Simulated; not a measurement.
# NiY, a composed functional: a self-consistent calculation at fixed positions

Program: an electronic-structure code (development build), plane waves with its own PAW datasets. The cell is a known structure type with other elements put in, then strained and with its atoms displaced. It was generated, and needn't be a real material.

## Input

Lengths are in Å, energies in eV and positions fractional. Keys for the starting density, mixing and convergence are left out.

```yaml
crystal:
  lattice:
    - [3.418887, -0.068152, 0.047311]
    - [-0.068152, 3.362643, -0.007704]
    - [0.047311, -0.007704, 3.396492]
  atoms:
    - { symbol: Ni, position: [0.979108, 0.014999, 0.993444] }
    - { symbol: "Y", position: [0.503352, 0.501895, 0.496748] }
kpoints:
  mp_grid: { grid: [5, 5, 5], shift: [0.5, 0.5, 0.5] }
magnetization:
  spin_polarized: false
scf:
  occupations: { method: gaussian, width: 0.0162 }
  lower_state_search: "off"
hamiltonian:
  pseudopotentials: { kind: paw }
  xc: { exchange: { slater: 0.66, rpbe: 0.34 }, correlation: pbe }
basis:
  ecutwfc: 420
```

## Result

- Free energy: -9532.2641 eV per cell, -4766.1320 eV per atom (its zero depends on the PAW datasets)
- Energy extrapolated to zero smearing: -9532.2640 eV per cell
- Valence electrons: 29
- k-points at the start of the run: 63
- Spin: not polarised

Electrons near each atom are the smooth valence density's integral over a sphere (radii in Å: Ni 1.38, Y 1.40). The spheres may overlap, only waves up to 11 Å⁻¹ are summed, and the values aren't ionic charges.

| Atom | Electrons |
|---|---|
| Ni 1 | 17.48 |
| Y 2 | 8.91 |

Long-wave Fourier components of the smooth valence density, as its integral over the cell times exp(-iG·r), in electrons:

| h k l | d, Å | Re | Im |
|---|---|---|---|
| 1 0 0 | 3.416 | 8.31 | 2.03 |
| 0 0 1 | 3.396 | 8.42 | 0.47 |
| 0 1 0 | 3.361 | 8.37 | -1.29 |
| 1 -1 0 | 2.445 | 15.8 | 2.68 |
| 1 0 1 | 2.442 | 15.9 | 2.08 |
| 0 1 -1 | 2.393 | 15.7 | -1.73 |
| 0 1 1 | 2.384 | 15.7 | -0.60 |
| 1 0 -1 | 2.376 | 15.6 | 0.91 |
| 1 1 0 | 2.349 | 15.5 | 0.32 |
| 1 -1 1 | 2.006 | 7.14 | 2.71 |
| 1 -1 -1 | 1.963 | 7.27 | 1.95 |
| 1 1 1 | 1.947 | 7.40 | 0.82 |
| 1 1 -1 | 1.917 | 7.38 | 0.10 |
| 2 0 0 | 1.708 | 10.6 | 2.27 |

This state isn't known to be the ground state.
